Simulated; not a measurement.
# Cs3AlF6, PBE: a self-consistent calculation at fixed positions

Program: an electronic-structure code (development build), plane waves with its own PAW datasets. The cell is strained, with displaced atoms. It was generated, and needn't be a real material.

## Input

Lengths are in Å, energies in eV and positions fractional. Keys for the starting density, mixing and convergence are left out.

```yaml
crystal:
  lattice:
    - [0.029433, 4.416217, 4.353281]
    - [4.849555, -0.137709, 4.520423]
    - [4.765441, 4.499245, -0.053595]
  atoms:
    - { symbol: Cs, position: [0.245078, 0.262875, 0.219917] }
    - { symbol: Cs, position: [0.759734, 0.743109, 0.749773] }
    - { symbol: Cs, position: [0.991678, 0.979884, 0.997643] }
    - { symbol: Al, position: [0.478384, 0.524834, 0.510937] }
    - { symbol: F, position: [0.319042, 0.640261, 0.315301] }
    - { symbol: F, position: [0.293722, 0.712245, 0.71081] }
    - { symbol: F, position: [0.690996, 0.286952, 0.697923] }
    - { symbol: F, position: [0.678463, 0.342507, 0.310402] }
    - { symbol: F, position: [0.311486, 0.281414, 0.698084] }
    - { symbol: F, position: [0.647346, 0.714787, 0.310302] }
kpoints:
  mp_grid: { grid: [4, 4, 4], shift: [0.5, 0.5, 0.5] }
magnetization:
  spin_polarized: false
scf:
  occupations: { method: fermi_dirac }
  lower_state_search: "off"
hamiltonian:
  pseudopotentials: { kind: paw }
  xc: pbe
basis:
  ecutwfc: 420
```

## Result

- Free energy: -22412.6837 eV per cell, -2241.2684 eV per atom (its zero depends on the PAW datasets)
- Energy extrapolated to zero smearing: -22412.6837 eV per cell
- Valence electrons: 72
- k-points at the start of the run: 32
- Spin: not polarised

Electrons near each atom are the smooth valence density's integral over a sphere (radii in Å: Cs 1.40, Al 1.40, F 0.96). The spheres may overlap, only waves up to 11 Å⁻¹ are summed, and the values aren't ionic charges.

| Atom | Electrons |
|---|---|
| Cs 1 | 6.70 |
| Cs 2 | 6.69 |
| Cs 3 | 6.75 |
| Al 4 | 5.75 |
| F 5 | 6.82 |
| F 6 | 6.75 |
| F 7 | 6.75 |
| F 8 | 6.76 |
| F 9 | 6.75 |
| F 10 | 6.84 |

Long-wave Fourier components of the smooth valence density, as its integral over the cell times exp(-iG·r), in electrons:

| h k l | d, Å | Re | Im |
|---|---|---|---|
| 0 1 0 | 5.450 | -9.94 | 0.44 |
| 0 0 1 | 5.323 | -7.74 | 0.83 |
| 1 1 1 | 5.228 | -9.90 | 0.65 |
| 1 0 0 | 5.184 | -11.2 | -0.93 |
| 0 1 1 | 4.792 | 11.9 | 4.23 |
| 1 0 1 | 4.522 | 12.4 | 1.84 |
| 1 1 0 | 4.459 | 11.7 | 1.35 |
| 1 -1 0 | 3.307 | 6.89 | 1.01 |
| 1 2 1 | 3.304 | 4.22 | 7.08 |
| 1 1 2 | 3.271 | 4.58 | 3.73 |
| 0 1 -1 | 3.256 | 5.03 | -4.14 |
| 1 0 -1 | 3.225 | 6.06 | -2.98 |
| 2 1 1 | 3.100 | 5.78 | -2.44 |
| 0 2 1 | 2.897 | 5.64 | -5.30 |

This state isn't known to be the ground state.
